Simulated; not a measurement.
# FeCr4S8, PBE: a self-consistent calculation at fixed positions

Program: an electronic-structure code (development build), plane waves with its own PAW datasets. The cell is a crystal's, with a point defect. It was generated, and needn't be a real material.

## Input

Lengths are in Å, energies in eV and positions fractional. Keys for the starting density, mixing and convergence are left out.

```yaml
crystal:
  lattice:
    - [0.047085, 5.149017, 4.91755]
    - [4.871203, 0.128059, 4.836576]
    - [4.955006, 5.151845, 0.044256]
  atoms:
    - { symbol: Fe, position: [0.143292, 0.108139, 0.120212] }
    - { symbol: Cr, position: [0.543695, 0.522093, 0.448735] }
    - { symbol: Cr, position: [0.990318, 0.51069, 0.517813] }
    - { symbol: Cr, position: [0.479805, 0.545006, 0.970199] }
    - { symbol: Cr, position: [0.478436, 0.051093, 0.449517] }
    - { symbol: S, position: [0.217308, 0.236162, 0.282002] }
    - { symbol: S, position: [0.269921, 0.71281, 0.787438] }
    - { symbol: S, position: [0.201927, 0.288389, 0.727698] }
    - { symbol: S, position: [0.71868, 0.276976, 0.796803] }
    - { symbol: S, position: [0.725914, 0.290531, 0.271823] }
    - { symbol: S, position: [0.74597, 0.733107, 0.741045] }
    - { symbol: S, position: [0.239687, 0.746733, 0.251637] }
    - { symbol: S, position: [0.711747, 0.728346, 0.31373] }
kpoints:
  mp_grid: { grid: [3, 3, 3], shift: [0.0, 0.5, 0.5] }
magnetization:
  spin_polarized: false
scf:
  occupations: { method: fermi_dirac }
  lower_state_search: "off"
hamiltonian:
  pseudopotentials: { kind: paw }
  xc: pbe
basis:
  ecutwfc: 420
```

## Result

- Free energy: -25208.9060 eV per cell, -1939.1466 eV per atom (its zero depends on the PAW datasets)
- Energy extrapolated to zero smearing: -25208.5891 eV per cell
- Valence electrons: 120
- k-points at the start of the run: 14
- Spin: not polarised

Electrons near each atom are the smooth valence density's integral over a sphere (radii in Å: Fe 1.40, Cr 1.40, S 1.32). The spheres may overlap, only waves up to 11 Å⁻¹ are summed, and the values aren't ionic charges.

| Atom | Electrons |
|---|---|
| Fe 1 | 16.11 |
| Cr 2 | 14.22 |
| Cr 3 | 13.80 |
| Cr 4 | 13.99 |
| Cr 5 | 13.37 |
| S 6 | 5.49 |
| S 7 | 5.42 |
| S 8 | 5.44 |
| S 9 | 5.30 |
| S 10 | 5.57 |
| S 11 | 5.39 |
| S 12 | 5.62 |
| S 13 | 5.88 |

Long-wave Fourier components of the smooth valence density, as its integral over the cell times exp(-iG·r), in electrons:

| h k l | d, Å | Re | Im |
|---|---|---|---|
| 1 1 1 | 5.786 | 17.1 | -8.57 |
| 0 0 1 | 5.720 | -14.9 | -13.7 |
| 1 0 0 | 5.717 | -15.7 | -10.3 |
| 0 1 0 | 5.593 | -18.3 | -6.72 |
| 1 0 1 | 5.084 | -2.61 | -11.7 |
| 0 1 1 | 4.888 | 1.35 | -14.6 |
| 1 1 0 | 4.854 | -0.53 | -21.3 |
| 1 1 2 | 3.571 | -11.2 | 6.22 |
| 2 1 1 | 3.556 | -12.4 | -9.65 |
| 1 -1 0 | 3.478 | 12.4 | -5.21 |
| 0 1 -1 | 3.467 | 14.5 | 8.86 |
| 1 0 -1 | 3.458 | 10.6 | -11.3 |
| 1 2 1 | 3.430 | -12.2 | 0.00 |
| 2 1 2 | 3.084 | -26.6 | 13.1 |

This state isn't known to be the ground state.
